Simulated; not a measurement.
# Sr2MgTaO6, r2SCAN: a self-consistent calculation at fixed positions

Program: an electronic-structure code (development build), plane waves with its own PAW datasets. The cell is a known structure type with other elements put in, then strained and with its atoms displaced. It was generated, and needn't be a real material.

## Input

Lengths are in Å, energies in eV and positions fractional. Keys for the starting density, mixing and convergence are left out.

```yaml
crystal:
  lattice:
    - [0.014138, 5.456156, -0.030977]
    - [5.667396, 0.014138, 0.042403]
    - [2.810705, 2.757107, -3.915696]
  atoms:
    - { symbol: Sr, position: [0.77967, 0.249756, 0.454645] }
    - { symbol: Sr, position: [0.271083, 0.779479, 0.465461] }
    - { symbol: Mg, position: [0.01111, 0.974417, 0.973527] }
    - { symbol: Ta, position: [0.517299, 0.515509, 0.990528] }
    - { symbol: O, position: [0.240087, 0.280326, 0.481001] }
    - { symbol: O, position: [0.743579, 0.749162, 0.503744] }
    - { symbol: O, position: [0.328922, 0.213918, 0.961543] }
    - { symbol: O, position: [0.204334, 0.717608, 0.013936] }
    - { symbol: O, position: [0.714398, 0.764249, 0.028114] }
    - { symbol: O, position: [0.792246, 0.301906, 0.958565] }
kpoints:
  mp_grid: { grid: [4, 4, 5], shift: [0.0, 0.0, 0.0] }
magnetization:
  spin_polarized: false
scf:
  occupations: { method: tetrahedron }
  lower_state_search: "off"
hamiltonian:
  pseudopotentials: { kind: paw }
  xc: r2scan
basis:
  ecutwfc: 500
```

## Result

- Free energy: -22405.4828 eV per cell, -2240.5483 eV per atom (its zero depends on the PAW datasets)
- Valence electrons: 79
- k-points at the start of the run: 42
- Spin: not polarised

Electrons near each atom are the smooth valence density's integral over a sphere (radii in Å: Sr 1.40, Mg 1.40, Ta 1.40, O 0.95). The spheres may overlap, only waves up to 11 Å⁻¹ are summed, and the values aren't ionic charges.

| Atom | Electrons |
|---|---|
| Sr 1 | 8.08 |
| Sr 2 | 8.09 |
| Mg 3 | 10.64 |
| Ta 4 | 12.21 |
| O 5 | 5.80 |
| O 6 | 5.78 |
| O 7 | 5.67 |
| O 8 | 5.81 |
| O 9 | 5.85 |
| O 10 | 5.75 |

Long-wave Fourier components of the smooth valence density, as its integral over the cell times exp(-iG·r), in electrons:

| h k l | d, Å | Re | Im |
|---|---|---|---|
| 0 1 0 | 4.627 | -1.88 | 2.55 |
| 0 1 1 | 4.560 | 0.24 | 3.16 |
| 1 0 1 | 4.503 | -2.13 | 1.41 |
| 1 0 0 | 4.455 | -1.07 | 0.87 |
| 1 1 1 | 3.941 | 13.4 | 1.60 |
| 0 0 1 | 3.921 | 14.3 | -0.52 |
| 1 -1 0 | 3.920 | 12.6 | -2.19 |
| 0 2 1 | 2.833 | 13.5 | 0.86 |
| 1 -1 1 | 2.798 | 12.5 | -3.04 |
| 1 1 0 | 2.783 | 11.1 | -2.12 |
| 1 1 2 | 2.776 | 11.6 | 5.01 |
| 1 -1 -1 | 2.747 | 9.16 | -7.86 |
| 2 0 1 | 2.728 | 14.0 | 0.88 |
| 1 2 1 | 2.405 | -6.78 | 4.03 |

This state isn't known to be the ground state.
